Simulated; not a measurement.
# Al2Ag2Te4, r2SCAN: a self-consistent calculation at fixed positions

Program: an electronic-structure code (development build), plane waves with its own PAW datasets. The cell is a known structure type with other elements put in, then strained and with its atoms displaced. It was generated, and needn't be a real material.

## Input

Lengths are in Å, energies in eV and positions fractional. Keys for the starting density, mixing and convergence are left out.

```yaml
crystal:
  lattice:
    - [-0.081726, 6.170145, 0.031077]
    - [6.272573, -0.081726, 0.161782]
    - [2.943431, 3.015013, -5.773253]
  atoms:
    - { symbol: Al, position: [0.498768, 0.512364, 0.990542] }
    - { symbol: Al, position: [0.256235, 0.742786, 0.499009] }
    - { symbol: Ag, position: [0.990776, 0.005065, 0.005431] }
    - { symbol: Ag, position: [0.755119, 0.254975, 0.492795] }
    - { symbol: Te, position: [0.387468, 0.389856, 0.747967] }
    - { symbol: Te, position: [0.624698, 0.123076, 0.247062] }
    - { symbol: Te, position: [0.881755, 0.858573, 0.745771] }
    - { symbol: Te, position: [0.135556, 0.632276, 0.248955] }
kpoints:
  mp_grid: { grid: [4, 3, 3], shift: [0.0, 0.5, 0.5] }
magnetization:
  spin_polarized: false
scf:
  occupations: { method: methfessel_paxton, width: 0.267 }
  lower_state_search: "off"
hamiltonian:
  pseudopotentials: { kind: paw }
  xc: r2scan
basis:
  ecutwfc: 500
```

## Result

- Free energy: -44270.8260 eV per cell, -5533.8533 eV per atom (its zero depends on the PAW datasets)
- Energy extrapolated to zero smearing: -44270.8260 eV per cell
- Valence electrons: 108
- k-points at the start of the run: 19
- Spin: not polarised

Electrons near each atom are the smooth valence density's integral over a sphere (radii in Å: Al 1.40, Ag 1.40, Te 1.40). The spheres may overlap, only waves up to 11 Å⁻¹ are summed, and the values aren't ionic charges.

| Atom | Electrons |
|---|---|
| Al 1 | 2.13 |
| Al 2 | 2.13 |
| Ag 3 | 18.21 |
| Ag 4 | 18.20 |
| Te 5 | 14.32 |
| Te 6 | 14.30 |
| Te 7 | 14.29 |
| Te 8 | 14.31 |

Long-wave Fourier components of the smooth valence density, as the integral over the cell of the density times exp(-iG·r), in electrons:

| h k l | d, Å | Re | Im |
|---|---|---|---|
| 0 0 1 | 5.864 | -0.19 | -1.25 |
| 0 1 0 | 5.649 | 13.0 | -12.9 |
| 1 0 0 | 5.484 | 14.4 | 15.6 |
| 1 0 1 | 5.434 | 13.9 | -14.3 |
| 0 1 1 | 5.410 | 13.4 | 11.1 |
| 1 -1 0 | 4.455 | -0.19 | 0.41 |
| 1 1 1 | 4.338 | 0.12 | 0.11 |
| 1 -1 1 | 3.598 | 31.0 | 44.8 |
| 1 1 0 | 3.562 | 32.0 | 42.3 |
| 1 -1 -1 | 3.499 | 26.9 | -41.3 |
| 1 1 2 | 3.417 | 28.1 | -41.6 |
| 0 1 -1 | 3.396 | 15.2 | 14.8 |
| 1 0 -1 | 3.318 | 12.4 | -11.9 |
| 1 0 2 | 3.285 | 13.2 | 12.8 |

This state isn't known to be the ground state.
